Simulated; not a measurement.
# O8As2H4Tl2, r2SCAN: a self-consistent calculation at fixed positions

Program: an electronic-structure code (development build), plane waves with its own PAW datasets. The cell is a known structure type with other elements put in, then strained and with its atoms displaced. It was generated, and needn't be a real material.

## Input

Lengths are in Å, energies in eV and positions fractional. Keys for the starting density, mixing and convergence are left out.

```yaml
crystal:
  lattice:
    - [-0.083965, 5.226601, 3.484807]
    - [-0.011638, -5.258688, 3.532091]
    - [5.329856, -0.020553, -3.579735]
  atoms:
    - { symbol: O, position: [0.275292, 0.080281, 0.068617] }
    - { symbol: O, position: [0.976142, 0.204706, 0.938984] }
    - { symbol: O, position: [0.975002, 0.255732, 0.445277] }
    - { symbol: O, position: [0.834426, 0.527379, 0.563944] }
    - { symbol: As, position: [0.000137, 0.003505, 0.004482] }
    - { symbol: As, position: [0.783136, 0.263656, 0.518709] }
    - { symbol: H, position: [0.300152, 0.930503, 0.940866] }
    - { symbol: H, position: [0.015084, 0.367329, 0.084946] }
    - { symbol: H, position: [0.117959, 0.268184, 0.584318] }
    - { symbol: H, position: [0.649121, 0.514715, 0.412322] }
    - { symbol: Tl, position: [0.53518, 0.529246, 0.024388] }
    - { symbol: Tl, position: [0.256561, 0.755155, 0.485403] }
    - { symbol: O, position: [0.964091, 0.030004, 0.230179] }
    - { symbol: O, position: [0.835525, 0.774393, 0.77167] }
    - { symbol: O, position: [0.502809, 0.078809, 0.298055] }
    - { symbol: O, position: [0.789019, 0.223379, 0.721711] }
kpoints:
  mp_grid: { grid: [4, 4, 4], shift: [0.0, 0.0, 0.0] }
magnetization:
  spin_polarized: false
scf:
  occupations: { method: fermi_dirac }
  lower_state_search: "off"
hamiltonian:
  pseudopotentials: { kind: paw }
  xc: r2scan
basis:
  ecutwfc: 500
```

## Result

- Free energy: -37219.4128 eV per cell, -2326.2133 eV per atom (its zero depends on the PAW datasets)
- Energy extrapolated to zero smearing: -37219.3115 eV per cell
- Valence electrons: 108
- k-points at the start of the run: 36
- Spin: not polarised

Electrons near each atom are the smooth valence density's integral over a sphere (radii in Å: O 0.95, As 1.40, H 0.66, Tl 1.40). The spheres may overlap, only waves up to 11 Å⁻¹ are summed, and the values aren't ionic charges.

| Atom | Electrons |
|---|---|
| O 1 | 6.26 |
| O 2 | 6.30 |
| O 3 | 6.47 |
| O 4 | 6.21 |
| As 5 | 21.28 |
| As 6 | 21.53 |
| H 7 | 0.69 |
| H 8 | 0.91 |
| H 9 | 0.98 |
| H 10 | 0.63 |
| Tl 11 | 11.16 |
| Tl 12 | 11.16 |
| O 13 | 6.14 |
| O 14 | 6.46 |
| O 15 | 6.11 |
| O 16 | 6.43 |

Long-wave Fourier components of the smooth valence density, as its integral over the cell times exp(-iG·r), in electrons:

| h k l | d, Å | Re | Im |
|---|---|---|---|
| 0 0 1 | 5.280 | -1.32 | -1.30 |
| 1 -1 0 | 5.242 | -0.08 | 1.83 |
| 0 1 -1 | 5.154 | 16.8 | 13.6 |
| 1 0 -1 | 5.153 | 14.1 | -17.5 |
| 0 1 0 | 5.089 | 14.0 | -17.5 |
| 1 0 0 | 5.023 | 22.0 | 16.1 |
| 1 -1 -1 | 3.747 | 46.6 | 1.93 |
| 1 -1 1 | 3.694 | 44.4 | -4.18 |
| 1 1 -1 | 3.507 | 2.33 | 0.68 |
| 1 0 -2 | 3.051 | 6.46 | -5.71 |
| 0 1 -2 | 3.037 | -4.97 | -11.3 |
| 1 -2 0 | 3.010 | -5.35 | -10.9 |
| 1 -2 1 | 3.009 | 12.7 | -6.57 |
| 2 -1 -1 | 3.009 | -8.27 | 10.6 |

This state isn't known to be the ground state.
